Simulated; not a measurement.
# Ag4Cl4, PBE: a self-consistent calculation at fixed positions

Program: an electronic-structure code (development build), plane waves with its own PAW datasets. The cell is disordered. It was generated, and needn't be a real material.

## Input

Lengths are in Å, energies in eV and positions fractional. Keys for the starting density, mixing and convergence are left out.

```yaml
crystal:
  lattice:
    - [7.245123, -0.931004, -0.489428]
    - [-0.655955, 4.69469, -1.01382]
    - [1.045015, -0.710051, 5.445178]
  atoms:
    - { symbol: Ag, position: [0.952197, 0.648815, 0.358024] }
    - { symbol: Ag, position: [0.303792, 0.729253, 0.988404] }
    - { symbol: Ag, position: [0.633395, 0.084543, 0.34504] }
    - { symbol: Ag, position: [0.31511, 0.436251, 0.40007] }
    - { symbol: Cl, position: [0.736289, 0.867319, 0.814753] }
    - { symbol: Cl, position: [0.018506, 0.063497, 0.087769] }
    - { symbol: Cl, position: [0.897699, 0.354683, 0.7287] }
    - { symbol: Cl, position: [0.613317, 0.471004, 0.028944] }
kpoints:
  mp_grid: { grid: [3, 4, 4], shift: [0.0, 0.5, 0.5] }
magnetization:
  spin_polarized: false
scf:
  occupations: { method: fermi_dirac }
  lower_state_search: "off"
hamiltonian:
  pseudopotentials: { kind: paw }
  xc: pbe
basis:
  ecutwfc: 420
```

## Result

- Free energy: -34677.8560 eV per cell, -4334.7320 eV per atom (its zero depends on the PAW datasets)
- Energy extrapolated to zero smearing: -34677.8208 eV per cell
- Valence electrons: 104
- k-points at the start of the run: 24
- Spin: not polarised

Electrons near each atom are the smooth valence density's integral over a sphere (radii in Å: Ag 1.40, Cl 1.28). The spheres may overlap, only waves up to 11 Å⁻¹ are summed, and the values aren't ionic charges.

| Atom | Electrons |
|---|---|
| Ag 1 | 17.80 |
| Ag 2 | 17.77 |
| Ag 3 | 17.80 |
| Ag 4 | 17.81 |
| Cl 5 | 6.19 |
| Cl 6 | 6.16 |
| Cl 7 | 6.16 |
| Cl 8 | 6.14 |

Long-wave Fourier components of the smooth valence density, as its integral over the cell times exp(-iG·r), in electrons:

| h k l | d, Å | Re | Im |
|---|---|---|---|
| 1 0 0 | 7.090 | -1.82 | -1.13 |
| 0 0 1 | 5.224 | -4.71 | -27.9 |
| 0 1 0 | 4.436 | -12.1 | 10.7 |
| 1 0 1 | 4.322 | -5.37 | -6.07 |
| 1 -1 0 | 4.176 | -15.6 | 10.1 |
| 0 1 -1 | 4.123 | 10.5 | 13.0 |
| 1 0 -1 | 4.098 | -2.30 | -9.90 |
| 1 -1 1 | 4.006 | -8.34 | 7.10 |
| 2 0 0 | 3.545 | -8.46 | 11.0 |
| 1 1 0 | 3.448 | 3.47 | 26.8 |
| 1 1 -1 | 3.243 | 0.72 | -33.9 |
| 2 -1 0 | 3.107 | 16.1 | -22.8 |
| 2 -1 1 | 3.077 | -21.7 | 24.5 |
| 2 0 1 | 3.012 | -10.5 | -8.49 |

This state isn't known to be the ground state.
